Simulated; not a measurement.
# LiN6B3Eu4, PBE: a self-consistent calculation at fixed positions

Program: an electronic-structure code (development build), plane waves with its own PAW datasets. The cell matches entry 8103448 of the Crystallography Open Database, at 1.034 times its volume per atom.

## Input

Lengths are in Å, energies in eV and positions fractional. Keys for the starting density, mixing and convergence are left out.

```yaml
crystal:
  lattice:
    - [-3.754747, 3.754747, 3.754747]
    - [3.754747, -3.754747, 3.754747]
    - [3.754747, 3.754747, -3.754747]
  atoms:
    - { symbol: Li, position: [0.0, 0.0, 0.0] }
    - { symbol: "N", position: [0.0, 0.316, 0.316] }
    - { symbol: "N", position: [0.316, 0.0, 0.316] }
    - { symbol: "N", position: [0.0, 0.684, 0.684] }
    - { symbol: "N", position: [0.684, 0.0, 0.684] }
    - { symbol: "N", position: [0.316, 0.316, 0.0] }
    - { symbol: "N", position: [0.684, 0.684, 0.0] }
    - { symbol: B, position: [0.0, 0.5, 0.5] }
    - { symbol: B, position: [0.5, 0.0, 0.5] }
    - { symbol: B, position: [0.5, 0.5, 0.0] }
    - { symbol: Eu, position: [0.5, 0.5, 0.5] }
    - { symbol: Eu, position: [0.5, 0.0, 0.0] }
    - { symbol: Eu, position: [0.0, 0.0, 0.5] }
    - { symbol: Eu, position: [0.0, 0.5, 0.0] }
kpoints:
  mp_grid: { grid: [4, 4, 4], shift: [0.5, 0.5, 0.5] }
magnetization:
  spin_polarized: false
scf:
  occupations: { method: fermi_dirac }
  lower_state_search: "off"
hamiltonian:
  pseudopotentials: { kind: paw }
  xc: pbe
basis:
  ecutwfc: 420
```

## Result

- Free energy: -38030.3271 eV per cell, -2716.4519 eV per atom (its zero depends on the PAW datasets)
- Energy extrapolated to zero smearing: -38028.6289 eV per cell
- Valence electrons: 110
- k-points at the start of the run: 6
- Spin: not polarised

Electrons near each atom are the smooth valence density's integral over a sphere (radii in Å: Li 1.40, N 1.02, B 1.15, Eu 1.40). The spheres may overlap, only waves up to 11 Å⁻¹ are summed, and the values aren't ionic charges.

| Atom | Electrons |
|---|---|
| Li 1 | 2.75 |
| N 2 | 5.00 |
| N 3 | 5.00 |
| N 4 | 5.00 |
| N 5 | 5.00 |
| N 6 | 5.00 |
| N 7 | 5.00 |
| B 8 | 4.12 |
| B 9 | 4.12 |
| B 10 | 4.12 |
| Eu 11 | 14.74 |
| Eu 12 | 14.74 |
| Eu 13 | 14.74 |
| Eu 14 | 14.74 |

Long-wave Fourier components of the smooth valence density, as its integral over the cell times exp(-iG·r), in electrons:

| h k l | d, Å | Re | Im |
|---|---|---|---|
| 1 0 0 | 5.310 | 2.00 | 0.00 |
| 0 0 1 | 5.310 | 2.00 | 0.00 |
| 0 1 0 | 5.310 | 2.00 | 0.00 |
| 0 1 -1 | 5.310 | 2.00 | 0.00 |
| 1 0 -1 | 5.310 | 2.00 | 0.00 |
| 1 -1 0 | 5.310 | 2.00 | 0.00 |
| 1 1 -1 | 3.755 | -28.0 | 0.00 |
| 1 -1 1 | 3.755 | -28.0 | 0.00 |
| 1 -1 -1 | 3.755 | -28.0 | 0.00 |
| 0 1 1 | 3.066 | -10.1 | 0.00 |
| 0 1 -2 | 3.066 | -10.1 | 0.00 |
| 0 2 -1 | 3.066 | -10.1 | 0.00 |
| 1 0 1 | 3.066 | -10.1 | 0.00 |
| 1 1 0 | 3.066 | -10.1 | 0.00 |

This state isn't known to be the ground state.
